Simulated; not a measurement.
# ZnFeSb, PBE: a self-consistent calculation at fixed positions

Program: an electronic-structure code (development build), plane waves with its own PAW datasets. The cell is disordered. It was generated, and needn't be a real material.

## Input

Lengths are in Å, energies in eV and positions fractional. Keys for the starting density, mixing and convergence are left out.

```yaml
crystal:
  lattice:
    - [3.805864, 0.840132, -0.941725]
    - [0.298055, 3.768242, 0.238646]
    - [-0.133282, 0.372938, 3.288275]
  atoms:
    - { symbol: Zn, position: [0.658467, 0.440802, 0.564083] }
    - { symbol: Fe, position: [0.966754, 0.736521, 0.137636] }
    - { symbol: Sb, position: [0.292767, 0.030979, 0.68632] }
kpoints:
  mp_grid: { grid: [5, 5, 6], shift: [0.0, 0.5, 0.5] }
magnetization:
  spin_polarized: false
scf:
  occupations: { method: fermi_dirac }
  lower_state_search: "off"
hamiltonian:
  pseudopotentials: { kind: paw }
  xc: pbe
basis:
  ecutwfc: 420
```

## Result

- Free energy: -14282.2052 eV per cell, -4760.7351 eV per atom (its zero depends on the PAW datasets)
- Energy extrapolated to zero smearing: -14282.1525 eV per cell
- Valence electrons: 43
- k-points at the start of the run: 75
- Spin: not polarised

Electrons near each atom are the smooth valence density's integral over a sphere (radii in Å: Zn 1.40, Fe 1.40, Sb 1.40). The spheres may overlap, only waves up to 11 Å⁻¹ are summed, and the values aren't ionic charges.

| Atom | Electrons |
|---|---|
| Zn 1 | 11.80 |
| Fe 2 | 15.95 |
| Sb 3 | 13.52 |

Long-wave Fourier components of the smooth valence density, as its integral over the cell times exp(-iG·r), in electrons:

| h k l | d, Å | Re | Im |
|---|---|---|---|
| 1 0 0 | 3.673 | 4.65 | 0.54 |
| 0 1 0 | 3.528 | 0.24 | 7.21 |
| 0 0 1 | 3.103 | -3.83 | 2.82 |
| 1 1 0 | 3.098 | -0.47 | -1.93 |
| 1 0 -1 | 2.844 | 5.45 | 10.5 |
| 0 1 1 | 2.695 | 13.9 | 15.3 |
| 1 1 -1 | 2.234 | -19.6 | 10.3 |
| 1 -1 0 | 2.210 | 2.04 | -22.4 |
| 1 -1 -1 | 2.194 | -2.07 | 3.57 |
| 1 1 1 | 2.152 | 7.75 | 12.9 |
| 0 1 -1 | 2.082 | -5.83 | 4.58 |
| 1 0 1 | 2.075 | 14.1 | -10.9 |
| 2 1 0 | 1.902 | -7.56 | 16.6 |
| 2 0 -1 | 1.851 | 6.58 | 16.4 |

This state isn't known to be the ground state.
